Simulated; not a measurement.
# ScAu, PBE0: a self-consistent calculation at fixed positions

Program: an electronic-structure code (development build), plane waves with its own PAW datasets. The cell is a known structure type with other elements put in, at an estimated volume. It was generated, and needn't be a real material.

## Input

Lengths are in Å, energies in eV and positions fractional. Keys for the starting density, mixing and convergence are left out.

```yaml
crystal:
  lattice:
    - [3.274184, 0.0, 0.0]
    - [0.0, 3.274184, 0.0]
    - [0.0, 0.0, 3.274184]
  atoms:
    - { symbol: Sc, position: [0.5, 0.5, 0.5] }
    - { symbol: Au, position: [0.0, 0.0, 0.0] }
kpoints:
  mp_grid: { grid: [4, 4, 4], shift: [0, 0, 0] }
magnetization:
  spin_polarized: false
scf:
  occupations: { method: fermi_dirac }
hamiltonian:
  pseudopotentials: { kind: paw }
  xc: pbe0
basis:
  ecutwfc: 420
```

## Result

The hybrid ran on the mesh above. Its free energy and density were then corrected to a 6×6×6 mesh, by adding the change that a PBE run showed between the two meshes.

- Free energy: -15287.0020 eV per cell, -7643.5010 eV per atom (its zero depends on the PAW datasets)
- Valence electrons: 30
- k-points at the start of the run: 10
- Spin: not polarised

Electrons near each atom are the smooth valence density's integral over a sphere (radii in Å: Sc 1.40, Au 1.40). The spheres may overlap, only waves up to 11 Å⁻¹ are summed, and the values aren't ionic charges.

| Atom | Electrons |
|---|---|
| Sc 1 | 9.63 |
| Au 2 | 18.10 |

Long-wave Fourier components of the smooth valence density, as its integral over the cell times exp(-iG·r), in electrons:

| h k l | d, Å | Re | Im |
|---|---|---|---|
| 0 0 1 | 3.274 | 5.90 | 0.00 |
| 0 1 0 | 3.274 | 5.90 | 0.00 |
| 1 0 0 | 3.274 | 5.90 | 0.00 |
| 0 1 1 | 2.315 | 13.6 | 0.00 |
| 0 1 -1 | 2.315 | 13.6 | 0.00 |
| 1 0 1 | 2.315 | 13.6 | 0.00 |
| 1 0 -1 | 2.315 | 13.6 | 0.00 |
| 1 1 0 | 2.315 | 13.6 | 0.00 |
| 1 -1 0 | 2.315 | 13.6 | 0.00 |
| 1 1 1 | 1.890 | 2.49 | 0.00 |
| 1 1 -1 | 1.890 | 2.49 | 0.00 |
| 1 -1 1 | 1.890 | 2.49 | 0.00 |
| 1 -1 -1 | 1.890 | 2.49 | 0.00 |
| 0 0 2 | 1.637 | 7.54 | 0.00 |

This state isn't known to be the ground state.
